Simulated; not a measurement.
# Al2N6Ti8, PBE: a self-consistent calculation at fixed positions

Program: an electronic-structure code (development build), plane waves with its own PAW datasets. The cell is strained, with displaced atoms. It was generated, and needn't be a real material.

## Input

Lengths are in Å, energies in eV and positions fractional. Keys for the starting density, mixing and convergence are left out.

```yaml
crystal:
  lattice:
    - [1.453253, 2.645106, 0.003462]
    - [-1.514612, 2.680532, 0.012112]
    - [-0.067659, 0.070337, 23.060076]
  atoms:
    - { symbol: Al, position: [0.301645, 0.358556, 0.251498] }
    - { symbol: Al, position: [0.645414, 0.681093, 0.750668] }
    - { symbol: "N", position: [0.003942, 0.96216, 0.999728] }
    - { symbol: "N", position: [0.961446, 0.978436, 0.500662] }
    - { symbol: Ti, position: [0.980352, 0.97507, 0.156228] }
    - { symbol: Ti, position: [0.033532, 0.970232, 0.6564] }
    - { symbol: Ti, position: [0.977687, 0.024023, 0.346182] }
    - { symbol: Ti, position: [0.97668, 0.026214, 0.844724] }
    - { symbol: Ti, position: [0.348716, 0.334423, 0.055583] }
    - { symbol: Ti, position: [0.684288, 0.679467, 0.559066] }
    - { symbol: Ti, position: [0.333887, 0.342311, 0.44725] }
    - { symbol: Ti, position: [0.657874, 0.68473, 0.944388] }
    - { symbol: "N", position: [0.661275, 0.658631, 0.104311] }
    - { symbol: "N", position: [0.340784, 0.343298, 0.605404] }
    - { symbol: "N", position: [0.693859, 0.638277, 0.395091] }
    - { symbol: "N", position: [0.350822, 0.337383, 0.898383] }
kpoints:
  mp_grid: { grid: [7, 7, 1], shift: [0.0, 0.0, 0.0] }
magnetization:
  spin_polarized: false
scf:
  occupations: { method: fermi_dirac, width: 0.0142 }
  lower_state_search: "off"
hamiltonian:
  pseudopotentials: { kind: paw }
  xc: pbe
basis:
  ecutwfc: 420
```

## Result

- Free energy: -23398.8183 eV per cell, -1462.4261 eV per atom (its zero depends on the PAW datasets)
- Energy extrapolated to zero smearing: -23398.8175 eV per cell
- Valence electrons: 132
- k-points at the start of the run: 25
- Spin: not polarised

Electrons near each atom are the smooth valence density's integral over a sphere (radii in Å: Al 1.40, N 1.02, Ti 1.40). The spheres may overlap, only waves up to 11 Å⁻¹ are summed, and the values aren't ionic charges.

| Atom | Electrons |
|---|---|
| Al 1 | 2.19 |
| Al 2 | 2.21 |
| N 3 | 4.98 |
| N 4 | 4.99 |
| Ti 5 | 11.30 |
| Ti 6 | 11.38 |
| Ti 7 | 11.41 |
| Ti 8 | 11.30 |
| Ti 9 | 11.65 |
| Ti 10 | 11.72 |
| Ti 11 | 11.64 |
| Ti 12 | 11.74 |
| N 13 | 5.06 |
| N 14 | 5.11 |
| N 15 | 5.06 |
| N 16 | 5.08 |

Long-wave Fourier components of the smooth valence density, as its integral over the cell times exp(-iG·r), in electrons:

| h k l | d, Å | Re | Im |
|---|---|---|---|
| 0 0 1 | 23.059 | 0.01 | 0.49 |
| 0 0 2 | 11.530 | 27.3 | -0.51 |
| 0 0 3 | 7.686 | 0.47 | 0.47 |
| 0 0 4 | 5.765 | -25.3 | 0.55 |
| 0 0 5 | 4.612 | 0.44 | 0.14 |
| 0 0 6 | 3.843 | 8.73 | 0.38 |
| 0 0 7 | 3.294 | -0.87 | -0.98 |
| 0 0 8 | 2.882 | -11.5 | 1.71 |
| 1 1 0 | 2.662 | 12.9 | 4.96 |
| 1 1 1 | 2.646 | 4.15 | -0.29 |
| 1 1 -1 | 2.643 | -2.04 | 0.47 |
| 0 1 0 | 2.618 | 12.2 | 1.93 |
| 0 1 1 | 2.604 | -1.71 | 0.94 |
| 0 1 -1 | 2.599 | 2.98 | -0.41 |

This state isn't known to be the ground state.
